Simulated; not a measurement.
# Ni2Sc2F6, LDA: a self-consistent calculation at fixed positions

Program: an electronic-structure code (development build), plane waves with its own PAW datasets. The cell is a known structure type with other elements put in, at an estimated volume. It was generated, and needn't be a real material.

## Input

Lengths are in Å, energies in eV and positions fractional. Keys for the starting density, mixing and convergence are left out.

```yaml
crystal:
  lattice:
    - [2.54054215, -1.77033137, -4.53343395]
    - [0.0, 3.0965095, -4.53343395]
    - [3.39136255, 1.77033137, 4.53343395]
  atoms:
    - { symbol: Ni, position: [0.353, 0.353, 0.059] }
    - { symbol: Ni, position: [0.647, 0.647, 0.941] }
    - { symbol: Sc, position: [0.142, 0.142, 0.426] }
    - { symbol: Sc, position: [0.858, 0.858, 0.574] }
    - { symbol: F, position: [0.555, 0.945, 0.75] }
    - { symbol: F, position: [0.25, 0.555, 0.75] }
    - { symbol: F, position: [0.945, 0.25, 0.75] }
    - { symbol: F, position: [0.445, 0.055, 0.25] }
    - { symbol: F, position: [0.75, 0.445, 0.25] }
    - { symbol: F, position: [0.055, 0.75, 0.25] }
kpoints:
  mp_grid: { grid: [4, 4, 4], shift: [0.0, 0.0, 0.0] }
magnetization:
  spin_polarized: false
scf:
  occupations: { method: fermi_dirac }
  lower_state_search: "off"
hamiltonian:
  pseudopotentials: { kind: paw }
  xc: lda
basis:
  ecutwfc: 420
```

## Result

- Free energy: -20490.8746 eV per cell, -2049.0875 eV per atom (its zero depends on the PAW datasets)
- Energy extrapolated to zero smearing: -20490.6885 eV per cell
- Valence electrons: 100
- k-points at the start of the run: 14
- Spin: not polarised

Electrons near each atom are the smooth valence density's integral over a sphere (radii in Å: Ni 1.38, Sc 1.40, F 0.96). The spheres may overlap, only waves up to 11 Å⁻¹ are summed, and the values aren't ionic charges.

| Atom | Electrons |
|---|---|
| Ni 1 | 17.34 |
| Ni 2 | 17.34 |
| Sc 3 | 9.69 |
| Sc 4 | 9.69 |
| F 5 | 6.68 |
| F 6 | 6.68 |
| F 7 | 6.68 |
| F 8 | 6.68 |
| F 9 | 6.68 |
| F 10 | 6.68 |

Long-wave Fourier components of the smooth valence density, as its integral over the cell times exp(-iG·r), in electrons:

| h k l | d, Å | Re | Im |
|---|---|---|---|
| 0 0 1 | 5.014 | 14.7 | 0.00 |
| 1 1 -1 | 4.533 | -8.77 | 0.00 |
| 0 1 0 | 4.533 | -8.77 | 0.00 |
| 1 0 0 | 4.533 | -8.77 | 0.00 |
| 0 1 -1 | 4.019 | -15.5 | 0.00 |
| 1 0 -1 | 4.019 | -15.5 | 0.00 |
| 1 1 0 | 4.019 | -15.5 | 0.00 |
| 1 1 -2 | 2.950 | -30.9 | 0.00 |
| 0 1 1 | 2.950 | -30.9 | 0.00 |
| 1 0 1 | 2.950 | -30.9 | 0.00 |
| 1 2 -1 | 2.745 | 22.9 | 0.00 |
| 1 -1 0 | 2.745 | 22.9 | 0.00 |
| 2 1 -1 | 2.745 | 22.9 | 0.00 |
| 0 1 -2 | 2.542 | -0.41 | 0.00 |

This state isn't known to be the ground state.
